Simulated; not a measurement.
# O2Na5CuSi, BLYP: a self-consistent calculation at fixed positions

Program: an electronic-structure code (development build), plane waves with its own PAW datasets. The cell is a known structure type with other elements put in, then strained and with its atoms displaced. It was generated, and needn't be a real material.

## Input

Lengths are in Å, energies in eV and positions fractional. Keys for the starting density, mixing and convergence are left out.

```yaml
crystal:
  lattice:
    - [4.50054, -0.024369, 0.014205]
    - [-0.024369, 4.473253, 0.039248]
    - [0.025575, 0.070663, 8.123824]
  atoms:
    - { symbol: O, position: [0.992697, 0.993998, 0.236252] }
    - { symbol: O, position: [0.999586, 0.986353, 0.781007] }
    - { symbol: Na, position: [0.455806, 0.03087, 0.272102] }
    - { symbol: Na, position: [0.029061, 0.496314, 0.259653] }
    - { symbol: Na, position: [0.505149, 0.996066, 0.724637] }
    - { symbol: Na, position: [0.966102, 0.481794, 0.728805] }
    - { symbol: Cu, position: [0.99677, 0.986437, 0.99659] }
    - { symbol: Na, position: [0.037497, 0.011889, 0.510273] }
    - { symbol: Si, position: [0.475459, 0.48114, 0.481859] }
kpoints:
  mp_grid: { grid: [4, 4, 3], shift: [0.5, 0.0, 0.0] }
magnetization:
  spin_polarized: false
scf:
  occupations: { method: fermi_dirac }
  lower_state_search: "off"
hamiltonian:
  pseudopotentials: { kind: paw }
  xc: blyp
basis:
  ecutwfc: 420
```

## Result

- Free energy: -15860.0311 eV per cell, -1762.2257 eV per atom (its zero depends on the PAW datasets)
- Energy extrapolated to zero smearing: -15859.9614 eV per cell
- Valence electrons: 80
- k-points at the start of the run: 24
- Spin: not polarised

Electrons near each atom are the smooth valence density's integral over a sphere (radii in Å: O 0.95, Na 1.40, Cu 1.40, Si 1.40). The spheres may overlap, only waves up to 11 Å⁻¹ are summed, and the values aren't ionic charges.

| Atom | Electrons |
|---|---|
| O 1 | 5.63 |
| O 2 | 5.71 |
| Na 3 | 8.57 |
| Na 4 | 8.53 |
| Na 5 | 8.48 |
| Na 6 | 8.48 |
| Cu 7 | 19.04 |
| Na 8 | 8.55 |
| Si 9 | 3.10 |

Long-wave Fourier components of the smooth valence density, as its integral over the cell times exp(-iG·r), in electrons:

| h k l | d, Å | Re | Im |
|---|---|---|---|
| 0 0 1 | 8.123 | 3.72 | 0.33 |
| 1 0 0 | 4.500 | 32.6 | -3.18 |
| 0 1 0 | 4.473 | 32.7 | -1.07 |
| 0 0 2 | 4.061 | -13.3 | -0.04 |
| 1 0 1 | 3.947 | 8.44 | 3.10 |
| 0 1 1 | 3.947 | 10.2 | 3.70 |
| 1 0 -1 | 3.926 | 18.0 | 1.90 |
| 0 1 -1 | 3.889 | 12.5 | 1.41 |
| 1 -1 0 | 3.190 | 6.00 | -4.35 |
| 1 1 0 | 3.155 | 5.09 | -0.97 |
| 0 1 2 | 3.033 | 11.7 | 3.17 |
| 1 0 2 | 3.025 | 11.8 | -0.33 |
| 1 0 -2 | 3.006 | 9.81 | -0.17 |
| 0 1 -2 | 2.981 | 11.7 | 0.91 |

This state isn't known to be the ground state.
